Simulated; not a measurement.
# Tl, r2SCAN: a self-consistent calculation at fixed positions

Program: an electronic-structure code (development build), plane waves with its own PAW datasets. The system is an isolated atom, molecule or cluster in a periodic box.

## Input

Lengths are in Å, energies in eV and positions fractional. Keys for the starting density, mixing and convergence are left out.

```yaml
crystal:
  lattice:
    - [9.576308, 0.0, 0.0]
    - [0.0, 9.422559, 0.0]
    - [0.0, 0.0, 9.578335]
  atoms:
    - { symbol: Tl, position: [0.5, 0.5, 0.5], spin: 1.0 }
kpoints:
  mp_grid: { grid: [1, 1, 1], shift: [0.0, 0.0, 0.0] }
magnetization:
  spin_polarized: true
scf:
  occupations: { method: gaussian, width: 0.0287 }
hamiltonian:
  pseudopotentials: { kind: paw }
  xc: r2scan
basis:
  ecutwfc: 500
```

## Result

- Free energy: -11456.4913 eV per cell, -11456.4913 eV per atom (its zero depends on the PAW datasets)
- Energy extrapolated to zero smearing: -11456.4913 eV per cell
- Valence electrons: 13
- k-points at the start of the run: 1 (the crystal's symmetry wasn't imposed)
- Spin: collinear
- Total spin moment of the cell: about 1.0 μB

Electrons near each atom are the smooth valence density's integral over a sphere (radii in Å: Tl 1.40). The spheres may overlap, only waves up to 11 Å⁻¹ are summed, and the values aren't ionic charges. The spin moments are the program's own, from other spheres that don't overlap.

| Atom | Electrons | Spin moment, μB |
|---|---|---|
| Tl 1 | 11.15 | 0.99 |

Long-wave Fourier components of the smooth valence density, as its integral over the cell times exp(-iG·r), in electrons:

| h k l | d, Å | Re | Im |
|---|---|---|---|
| 0 0 1 | 9.578 | -12.0 | 0.00 |
| 1 0 0 | 9.576 | -12.0 | 0.00 |
| 0 1 0 | 9.423 | -12.0 | 0.00 |
| 1 0 1 | 6.772 | 11.0 | 0.00 |
| 1 0 -1 | 6.772 | 11.4 | 0.00 |
| 0 1 1 | 6.717 | 11.0 | 0.00 |
| 0 1 -1 | 6.717 | 11.4 | 0.00 |
| 1 1 0 | 6.716 | 11.0 | 0.00 |
| 1 -1 0 | 6.716 | 11.4 | 0.00 |
| 1 1 1 | 5.499 | -10.0 | 0.00 |
| 1 1 -1 | 5.499 | -10.6 | 0.00 |
| 1 -1 1 | 5.499 | -10.6 | 0.00 |
| 1 -1 -1 | 5.499 | -10.6 | 0.00 |
| 0 0 2 | 4.789 | 9.80 | 0.00 |

This state isn't known to be the ground state.
